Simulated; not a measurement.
# AgBr, HSE06 with spin-orbit coupling: a self-consistent calculation at fixed positions

Program: an electronic-structure code (development build), plane waves with its own PAW datasets. The cell is a crystal's, with a point defect. It was generated, and needn't be a real material.

## Input

Lengths are in Å, energies in eV and positions fractional. Keys for the starting density, mixing and convergence are left out.

```yaml
crystal:
  lattice:
    - [0.080944, 2.889389, 2.984875]
    - [2.792162, 0.071315, 2.994505]
    - [2.782043, 2.8889, 0.081434]
  atoms:
    - { symbol: Ag, position: [0.507764, 0.49288, 0.51497] }
    - { symbol: Br, position: [0.973088, 0.014254, 0.992864] }
kpoints:
  mp_grid: { grid: [3, 3, 3], shift: [0, 0, 0] }
magnetization:
  noncollinear: true
  spin_orbit: true
scf:
  occupations: { method: fermi_dirac }
hamiltonian:
  pseudopotentials: { kind: paw_fr }
  xc: hse06
basis:
  ecutwfc: 420
```

## Result

The hybrid ran on the mesh above. Its free energy and density were then corrected to a 6×6×6 mesh, by adding the change that a PBE run showed between the two meshes.

- Free energy: -10378.0166 eV per cell, -5189.0083 eV per atom (its zero depends on the PAW datasets)
- Valence electrons: 26
- k-points at the start of the run: 14
- Spin: spinor wavefunctions, with every site's spin moment under 0.01 μB

Electrons near each atom are the smooth valence density's integral over a sphere (radii in Å: Ag 1.40, Br 1.40). The spheres may overlap, only waves up to 11 Å⁻¹ are summed, and the values aren't ionic charges.

| Atom | Electrons |
|---|---|
| Ag 1 | 17.93 |
| Br 2 | 6.15 |

Long-wave Fourier components of the smooth valence density, as its integral over the cell times exp(-iG·r), in electrons:

| h k l | d, Å | Re | Im |
|---|---|---|---|
| 1 1 1 | 3.376 | -10.2 | 1.78 |
| 0 1 0 | 3.266 | -10.1 | -0.90 |
| 0 0 1 | 3.253 | -10.0 | 1.41 |
| 1 0 0 | 3.248 | -10.1 | 1.21 |
| 1 1 0 | 2.947 | 15.3 | 0.17 |
| 1 0 1 | 2.852 | 14.6 | -1.21 |
| 0 1 1 | 2.745 | 14.2 | -0.69 |
| 2 1 1 | 2.075 | 9.67 | -1.05 |
| 1 2 1 | 2.041 | 9.54 | -0.44 |
| 0 1 -1 | 2.025 | 9.33 | 1.09 |
| 1 1 2 | 2.003 | 9.08 | -1.50 |
| 1 0 -1 | 1.978 | 9.02 | 0.46 |
| 1 -1 0 | 1.954 | 8.80 | -0.60 |
| 2 2 1 | 1.792 | -6.86 | 0.80 |

This state isn't known to be the ground state.
